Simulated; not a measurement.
# Se4In2Zn, r2SCANh: a self-consistent calculation at fixed positions

Program: an electronic-structure code (development build), plane waves with its own PAW datasets. The cell is strained, with displaced atoms. It was generated, and needn't be a real material.

## Input

Lengths are in Å, energies in eV and positions fractional. Keys for the starting density, mixing and convergence are left out.

```yaml
crystal:
  lattice:
    - [-0.069487, 5.637751, 0.052986]
    - [5.685148, -0.069487, 0.028811]
    - [2.779025, 2.731156, -5.664241]
  atoms:
    - { symbol: Se, position: [0.392962, 0.447891, 0.708739] }
    - { symbol: Se, position: [0.598364, 0.110205, 0.318925] }
    - { symbol: Se, position: [0.913853, 0.905141, 0.749928] }
    - { symbol: Se, position: [0.140702, 0.681862, 0.246843] }
    - { symbol: In, position: [0.785743, 0.265425, 0.455859] }
    - { symbol: Zn, position: [0.987922, 0.985705, 0.014511] }
    - { symbol: In, position: [0.528856, 0.521908, 0.978067] }
kpoints:
  mp_grid: { grid: [2, 2, 2], shift: [0, 0, 0] }
magnetization:
  spin_polarized: false
scf:
  occupations: { method: cold, width: 0.0371 }
hamiltonian:
  pseudopotentials: { kind: paw }
  xc: r2scanh
basis:
  ecutwfc: 500
```

## Result

The hybrid ran on the mesh above. Its free energy and density were then corrected to a 4×4×3 mesh, by adding the change that an r2SCAN run showed between the two meshes.

- Free energy: -36462.1113 eV per cell, -5208.8730 eV per atom (its zero depends on the PAW datasets)
- Valence electrons: 102
- k-points at the start of the run: 8
- Spin: not polarised

Electrons near each atom are the smooth valence density's integral over a sphere (radii in Å: Se 1.40, In 1.40, Zn 1.40). The spheres may overlap, only waves up to 11 Å⁻¹ are summed, and the values aren't ionic charges.

| Atom | Electrons |
|---|---|
| Se 1 | 15.06 |
| Se 2 | 15.51 |
| Se 3 | 15.24 |
| Se 4 | 15.15 |
| In 5 | 11.97 |
| Zn 6 | 11.38 |
| In 7 | 11.48 |

Long-wave Fourier components of the smooth valence density, as the integral over the cell of the density times exp(-iG·r), in electrons:

| h k l | d, Å | Re | Im |
|---|---|---|---|
| 0 0 1 | 5.704 | 1.50 | -1.52 |
| 0 1 0 | 5.109 | 2.26 | -0.81 |
| 1 0 0 | 5.091 | 0.92 | 8.48 |
| 0 1 1 | 5.066 | -1.95 | 10.0 |
| 1 0 1 | 5.015 | 6.03 | -8.48 |
| 1 -1 0 | 4.052 | 9.22 | 0.00 |
| 1 1 1 | 3.953 | 9.67 | 1.17 |
| 1 -1 -1 | 3.313 | 33.0 | -48.6 |
| 1 -1 1 | 3.294 | 19.8 | 44.2 |
| 1 1 0 | 3.281 | 37.2 | 38.2 |
| 1 1 2 | 3.219 | 7.81 | -40.3 |
| 1 0 -1 | 3.180 | 5.33 | -6.41 |
| 0 1 -1 | 3.176 | 1.94 | 19.3 |
| 0 1 2 | 3.145 | 7.46 | -5.41 |

This state isn't known to be the ground state.
